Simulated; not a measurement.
# P2Sb2O8, r2SCAN: a self-consistent calculation at fixed positions

Program: an electronic-structure code (development build), plane waves with its own PAW datasets. The cell is a slab in vacuum. It was generated, and needn't be a real material.

## Input

Lengths are in Å, energies in eV and positions fractional. Keys for the starting density, mixing and convergence are left out.

```yaml
crystal:
  lattice:
    - [4.828113, 0.0, 0.0]
    - [-1.801856, -4.478641, 0.0]
    - [0.0, 0.0, 22.81019666]
  atoms:
    - { symbol: P, position: [0.65739, 0.358339, 0.52764978] }
    - { symbol: P, position: [0.36622, 0.647938, 0.37463768] }
    - { symbol: Sb, position: [0.0083, 0.008601, 0.60645088] }
    - { symbol: Sb, position: [0.006836, 0.0093, 0.45188541] }
    - { symbol: O, position: [0.766163, 0.71108, 0.53040318] }
    - { symbol: O, position: [0.227756, 0.285088, 0.37460308] }
    - { symbol: O, position: [0.702826, 0.763912, 0.37264037] }
    - { symbol: O, position: [0.291438, 0.231699, 0.53006797] }
    - { symbol: O, position: [0.755223, 0.244761, 0.58530822] }
    - { symbol: O, position: [0.250604, 0.759065, 0.42993229] }
    - { symbol: O, position: [0.247519, 0.748599, 0.62735964] }
    - { symbol: O, position: [0.753995, 0.245318, 0.47475853] }
kpoints:
  mp_grid: { grid: [4, 4, 1], shift: [0.5, 0.5, 0.0] }
magnetization:
  spin_polarized: false
scf:
  occupations: { method: fermi_dirac }
  lower_state_search: "off"
hamiltonian:
  pseudopotentials: { kind: paw }
  xc: r2scan
efield:
  axis: 3
  dipole_correction: true
basis:
  ecutwfc: 500
```

## Result

- Free energy: -19060.2509 eV per cell, -1588.3542 eV per atom (its zero depends on the PAW datasets)
- Energy extrapolated to zero smearing: -19060.1736 eV per cell
- Valence electrons: 88
- k-points at the start of the run: 8
- Spin: not polarised

Electrons near each atom are the smooth valence density's integral over a sphere (radii in Å: P 1.39, Sb 1.40, O 0.95). The spheres may overlap, only waves up to 11 Å⁻¹ are summed, and the values aren't ionic charges.

| Atom | Electrons |
|---|---|
| P 1 | 9.25 |
| P 2 | 7.85 |
| Sb 3 | 12.98 |
| Sb 4 | 13.07 |
| O 5 | 5.88 |
| O 6 | 5.75 |
| O 7 | 5.85 |
| O 8 | 5.85 |
| O 9 | 5.93 |
| O 10 | 5.93 |
| O 11 | 5.47 |
| O 12 | 6.05 |

Long-wave Fourier components of the smooth valence density, as the integral over the cell of the density times exp(-iG·r), in electrons:

| h k l | d, Å | Re | Im |
|---|---|---|---|
| 0 0 1 | 22.810 | -74.6 | -0.25 |
| 0 0 2 | 11.405 | 41.8 | -0.04 |
| 0 0 3 | 7.603 | -6.38 | 0.49 |
| 0 0 4 | 5.702 | -15.9 | 0.10 |
| 0 0 5 | 4.562 | 19.2 | -2.58 |
| 1 0 0 | 4.479 | 17.6 | -0.98 |
| 0 1 0 | 4.479 | 18.0 | -1.03 |
| 1 0 1 | 4.395 | -17.3 | 4.06 |
| 1 0 -1 | 4.395 | -13.4 | -6.23 |
| 0 1 1 | 4.395 | -13.3 | 7.57 |
| 0 1 -1 | 4.395 | -18.2 | -1.76 |
| 1 0 2 | 4.169 | 13.7 | -0.49 |
| 1 0 -2 | 4.169 | 5.22 | 12.1 |
| 0 1 2 | 4.169 | 4.87 | -12.6 |

This state isn't known to be the ground state.
